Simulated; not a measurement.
# Rb3Te4O9, a composed functional: a self-consistent calculation at fixed positions

Program: an electronic-structure code (development build), plane waves with its own PAW datasets. The cell is disordered. It was generated, and needn't be a real material.

## Input

Lengths are in Å, energies in eV and positions fractional. Keys for the starting density, mixing and convergence are left out.

```yaml
crystal:
  lattice:
    - [5.807642, -0.776503, 0.132157]
    - [0.289085, 7.689777, -0.568692]
    - [-0.079547, 0.283125, 7.098545]
  atoms:
    - { symbol: Rb, position: [0.127523, 0.807034, 0.490327] }
    - { symbol: Rb, position: [0.62355, 0.799381, 0.842369] }
    - { symbol: Rb, position: [0.478194, 0.339037, 0.038962] }
    - { symbol: Te, position: [0.840199, 0.437529, 0.639431] }
    - { symbol: Te, position: [0.958711, 0.179409, 0.883521] }
    - { symbol: Te, position: [0.977081, 0.337601, 0.270746] }
    - { symbol: Te, position: [0.134238, 0.889896, 0.037664] }
    - { symbol: O, position: [0.249256, 0.340028, 0.663945] }
    - { symbol: O, position: [0.62025, 0.152354, 0.700159] }
    - { symbol: O, position: [0.485198, 0.992674, 0.18602] }
    - { symbol: O, position: [0.434024, 0.383001, 0.445094] }
    - { symbol: O, position: [0.782742, 0.129253, 0.468555] }
    - { symbol: O, position: [0.809281, 0.986106, 0.200112] }
    - { symbol: O, position: [0.938399, 0.590081, 0.025917] }
    - { symbol: O, position: [0.171223, 0.569123, 0.839026] }
    - { symbol: O, position: [0.29702, 0.106976, 0.727272] }
kpoints:
  mp_grid: { grid: [3, 3, 3], shift: [0.5, 0.5, 0.0] }
magnetization:
  spin_polarized: false
scf:
  occupations: { method: fermi_dirac }
  lower_state_search: "off"
hamiltonian:
  pseudopotentials: { kind: paw }
  xc: { exchange: { rpw86: 0.35, rpbe: 0.65 }, correlation: vwn5 }
basis:
  ecutwfc: 420
```

## Result

- Free energy: -43416.4074 eV per cell, -2713.5255 eV per atom (its zero depends on the PAW datasets)
- Energy extrapolated to zero smearing: -43416.2569 eV per cell
- Valence electrons: 145
- k-points at the start of the run: 14
- Spin: not polarised

Electrons near each atom are the smooth valence density's integral over a sphere (radii in Å: Rb 1.40, Te 1.40, O 0.95). The spheres may overlap, only waves up to 11 Å⁻¹ are summed, and the values aren't ionic charges.

| Atom | Electrons |
|---|---|
| Rb 1 | 7.48 |
| Rb 2 | 7.53 |
| Rb 3 | 7.54 |
| Te 4 | 13.92 |
| Te 5 | 14.07 |
| Te 6 | 13.93 |
| Te 7 | 13.94 |
| O 8 | 5.31 |
| O 9 | 5.40 |
| O 10 | 5.38 |
| O 11 | 5.31 |
| O 12 | 5.35 |
| O 13 | 5.37 |
| O 14 | 5.40 |
| O 15 | 5.38 |
| O 16 | 5.39 |

Long-wave Fourier components of the smooth valence density, as its integral over the cell times exp(-iG·r), in electrons:

| h k l | d, Å | Re | Im |
|---|---|---|---|
| 0 1 0 | 7.676 | 3.29 | -28.6 |
| 0 0 1 | 7.100 | 13.6 | 12.9 |
| 1 0 0 | 5.833 | 29.9 | 3.55 |
| 0 1 -1 | 5.303 | 9.49 | 18.9 |
| 0 1 1 | 5.126 | 19.2 | 4.64 |
| 1 -1 0 | 4.876 | -18.6 | 0.09 |
| 1 0 1 | 4.514 | 8.59 | -9.88 |
| 1 0 -1 | 4.501 | 7.52 | -4.60 |
| 1 1 0 | 4.443 | 4.79 | -5.80 |
| 1 -1 1 | 4.065 | 9.60 | 1.84 |
| 1 -1 -1 | 3.976 | 4.60 | -2.23 |
| 0 2 0 | 3.838 | 0.20 | 19.6 |
| 1 1 -1 | 3.796 | -2.35 | 1.21 |
| 1 1 1 | 3.737 | 6.94 | -7.12 |

This state isn't known to be the ground state.
